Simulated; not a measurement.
# NaLu, a composed functional: a self-consistent calculation at fixed positions

Program: an electronic-structure code (development build), plane waves with its own PAW datasets. The cell is a known structure type with other elements put in, then strained and with its atoms displaced. It was generated, and needn't be a real material.

## Input

Lengths are in Å, energies in eV and positions fractional. Keys for the starting density, mixing and convergence are left out.

```yaml
crystal:
  lattice:
    - [3.524766, -0.006686, 0.008057]
    - [-0.006686, 3.517861, -0.010198]
    - [0.008057, -0.010198, 3.497584]
  atoms:
    - { symbol: Na, position: [0.505702, 0.551441, 0.517] }
    - { symbol: Lu, position: [0.00732, 0.014462, 0.022981] }
kpoints:
  mp_grid: { grid: [3, 3, 3], shift: [0, 0, 0] }
magnetization:
  spin_polarized: false
scf:
  occupations: { method: fermi_dirac }
hamiltonian:
  pseudopotentials: { kind: paw }
  xc:
    exchange: pbe
    correlation: pbe
    exx: { coeff: 0.446, omega: 0.151 }
basis:
  ecutwfc: 420
```

## Result

The hybrid ran on the mesh above. Its free energy and density were then corrected to a 5×5×5 mesh, by adding the change that a PBE run showed between the two meshes.

- Free energy: -16216.6525 eV per cell, -8108.3263 eV per atom (its zero depends on the PAW datasets)
- Valence electrons: 34
- k-points at the start of the run: 14
- Spin: not polarised

Electrons near each atom are the smooth valence density's integral over a sphere (radii in Å: Na 1.40, Lu 1.40). The spheres may overlap, only waves up to 11 Å⁻¹ are summed, and the values aren't ionic charges.

| Atom | Electrons |
|---|---|
| Na 1 | 8.71 |
| Lu 2 | 22.84 |

Long-wave Fourier components of the smooth valence density, as its integral over the cell times exp(-iG·r), in electrons:

| h k l | d, Å | Re | Im |
|---|---|---|---|
| 1 0 0 | 3.525 | 11.5 | -0.60 |
| 0 1 0 | 3.518 | 11.8 | 0.55 |
| 0 0 1 | 3.498 | 11.3 | -1.91 |
| 1 -1 0 | 2.495 | 21.0 | 2.39 |
| 1 0 1 | 2.488 | 20.9 | -3.73 |
| 0 1 -1 | 2.487 | 21.0 | -0.48 |
| 1 1 0 | 2.485 | 20.8 | -4.20 |
| 1 0 -1 | 2.477 | 21.2 | 1.92 |
| 0 1 1 | 2.473 | 20.3 | -6.06 |
| 1 -1 1 | 2.038 | 7.58 | -2.25 |
| 1 1 -1 | 2.027 | 7.60 | 1.44 |
| 1 1 1 | 2.025 | 7.51 | -1.14 |
| 1 -1 -1 | 2.024 | 7.61 | 0.35 |
| 2 0 0 | 1.762 | 15.7 | -1.35 |

This state isn't known to be the ground state.
